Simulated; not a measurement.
# Hg2Na2Sn2, r2SCAN: a self-consistent calculation at fixed positions

Program: an electronic-structure code (development build), plane waves with its own PAW datasets. The cell is a known structure type with other elements put in, then strained and with its atoms displaced. It was generated, and needn't be a real material.

## Input

Lengths are in Å, energies in eV and positions fractional. Keys for the starting density, mixing and convergence are left out.

```yaml
crystal:
  lattice:
    - [1.797971, 3.138516, -0.019419]
    - [-1.836029, 3.160489, -0.03692]
    - [0.057235, -0.106373, 11.947877]
  atoms:
    - { symbol: Hg, position: [0.010137, 0.998172, 0.002804] }
    - { symbol: Hg, position: [0.04197, 0.961122, 0.494241] }
    - { symbol: Na, position: [0.320472, 0.33923, 0.254381] }
    - { symbol: Na, position: [0.655943, 0.660323, 0.747411] }
    - { symbol: Sn, position: [0.676327, 0.662044, 0.087271] }
    - { symbol: Sn, position: [0.336946, 0.345623, 0.585894] }
kpoints:
  mp_grid: { grid: [6, 6, 2], shift: [0.5, 0.5, 0.0] }
magnetization:
  spin_polarized: false
scf:
  occupations: { method: gaussian, width: 0.0462 }
  lower_state_search: "off"
hamiltonian:
  pseudopotentials: { kind: paw }
  xc: r2scan
basis:
  ecutwfc: 500
```

## Result

- Free energy: -42701.9493 eV per cell, -7116.9915 eV per atom (its zero depends on the PAW datasets)
- Energy extrapolated to zero smearing: -42701.9467 eV per cell
- Valence electrons: 86
- k-points at the start of the run: 36
- Spin: not polarised

Electrons near each atom are the smooth valence density's integral over a sphere (radii in Å: Hg 1.40, Na 1.40, Sn 1.40). The spheres may overlap, only waves up to 11 Å⁻¹ are summed, and the values aren't ionic charges.

| Atom | Electrons |
|---|---|
| Hg 1 | 19.28 |
| Hg 2 | 19.22 |
| Na 3 | 8.36 |
| Na 4 | 8.39 |
| Sn 5 | 13.09 |
| Sn 6 | 13.01 |

Long-wave Fourier components of the smooth valence density, as its integral over the cell times exp(-iG·r), in electrons:

| h k l | d, Å | Re | Im |
|---|---|---|---|
| 0 0 1 | 11.946 | -0.43 | -1.14 |
| 0 0 2 | 5.973 | 30.0 | -20.4 |
| 0 0 3 | 3.982 | 0.82 | -2.45 |
| 0 1 0 | 3.164 | 9.01 | 3.53 |
| 1 1 0 | 3.149 | 11.5 | -0.88 |
| 1 0 0 | 3.131 | 10.4 | -4.36 |
| 0 1 -1 | 3.071 | 4.79 | 9.89 |
| 1 1 -1 | 3.058 | -4.77 | -13.7 |
| 0 1 1 | 3.046 | -3.12 | 8.16 |
| 1 1 1 | 3.032 | 3.41 | -12.2 |
| 1 0 -1 | 3.029 | 5.25 | 16.7 |
| 1 0 1 | 3.028 | -3.10 | 13.1 |
| 0 0 4 | 2.986 | 28.6 | -12.6 |
| 0 1 -2 | 2.816 | 25.7 | -4.72 |

This state isn't known to be the ground state.
